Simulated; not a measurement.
# Ag4Se12S, a composed functional: a self-consistent calculation at fixed positions

Program: an electronic-structure code (development build), plane waves with its own PAW datasets. The cell is a crystal's, with a point defect. It was generated, and needn't be a real material.

## Input

Lengths are in Å, energies in eV and positions fractional. Keys for the starting density, mixing and convergence are left out.

```yaml
crystal:
  lattice:
    - [3.983351, 6.986657, 4.852121]
    - [-4.035893, 2.331012, 1.657433]
    - [-0.047017, -4.708956, 6.580758]
  atoms:
    - { symbol: Ag, position: [0.998499, 0.007209, 0.978865] }
    - { symbol: Ag, position: [0.517114, 0.503427, 0.970983] }
    - { symbol: Ag, position: [0.249028, 0.1859, 0.472616] }
    - { symbol: Ag, position: [0.774444, 0.779217, 0.467627] }
    - { symbol: Se, position: [0.120685, 0.630248, 0.189103] }
    - { symbol: Se, position: [0.621862, 0.180512, 0.268024] }
    - { symbol: Se, position: [0.359359, 0.896981, 0.746377] }
    - { symbol: Se, position: [0.881474, 0.390979, 0.744132] }
    - { symbol: Se, position: [0.219841, 0.22857, 0.01865] }
    - { symbol: Se, position: [0.99465, 0.023731, 0.504443] }
    - { symbol: Se, position: [0.740279, 0.765133, 0.958853] }
    - { symbol: Se, position: [0.506948, 0.480543, 0.479981] }
    - { symbol: Se, position: [0.363252, 0.856342, 0.2679] }
    - { symbol: Se, position: [0.130185, 0.558376, 0.732269] }
    - { symbol: Se, position: [0.890302, 0.400784, 0.238522] }
    - { symbol: Se, position: [0.642061, 0.143923, 0.766878] }
    - { symbol: S, position: [0.494541, 0.06892, 0.041273] }
kpoints:
  mp_grid: { grid: [2, 4, 3], shift: [0.0, 0.5, 0.0] }
magnetization:
  spin_polarized: false
scf:
  occupations: { method: gaussian, width: 0.0265 }
  lower_state_search: "off"
hamiltonian:
  pseudopotentials: { kind: paw }
  xc:
    exchange: { pbe: { weight: 1.0, kappa: 0.491, mu: 0.2247 } }
    correlation: lyp
basis:
  ecutwfc: 420
```

## Result

- Free energy: -96795.1151 eV per cell, -5693.8303 eV per atom (its zero depends on the PAW datasets)
- Energy extrapolated to zero smearing: -96795.1129 eV per cell
- Valence electrons: 274
- k-points at the start of the run: 12
- Spin: not polarised

Electrons near each atom are the smooth valence density's integral over a sphere (radii in Å: Ag 1.40, Se 1.40, S 1.32). The spheres may overlap, only waves up to 11 Å⁻¹ are summed, and the values aren't ionic charges.

| Atom | Electrons |
|---|---|
| Ag 1 | 18.05 |
| Ag 2 | 18.21 |
| Ag 3 | 18.06 |
| Ag 4 | 17.99 |
| Se 5 | 14.93 |
| Se 6 | 15.07 |
| Se 7 | 14.84 |
| Se 8 | 14.87 |
| Se 9 | 14.97 |
| Se 10 | 14.84 |
| Se 11 | 14.99 |
| Se 12 | 14.88 |
| Se 13 | 14.97 |
| Se 14 | 14.80 |
| Se 15 | 14.84 |
| Se 16 | 14.96 |
| S 17 | 5.51 |

Long-wave Fourier components of the smooth valence density, as its integral over the cell times exp(-iG·r), in electrons:

| h k l | d, Å | Re | Im |
|---|---|---|---|
| 1 0 0 | 9.242 | 3.80 | 0.64 |
| 0 0 1 | 8.091 | 7.05 | -0.62 |
| 1 0 -1 | 6.137 | 4.65 | -2.41 |
| 1 0 1 | 6.040 | -5.98 | 2.74 |
| 0 1 0 | 4.868 | 6.11 | -10.5 |
| 1 1 0 | 4.662 | -2.15 | -7.62 |
| 2 0 0 | 4.621 | 2.09 | -5.22 |
| 0 1 1 | 4.182 | -4.70 | 2.51 |
| 0 1 -1 | 4.160 | -6.33 | 1.64 |
| 0 0 2 | 4.045 | 11.3 | 17.6 |
| 1 1 -1 | 4.044 | 3.60 | 1.28 |
| 2 0 -1 | 4.041 | 11.3 | -16.6 |
| 1 1 1 | 4.035 | 4.92 | 1.67 |
| 1 -1 0 | 4.022 | 6.60 | -8.55 |

This state isn't known to be the ground state.
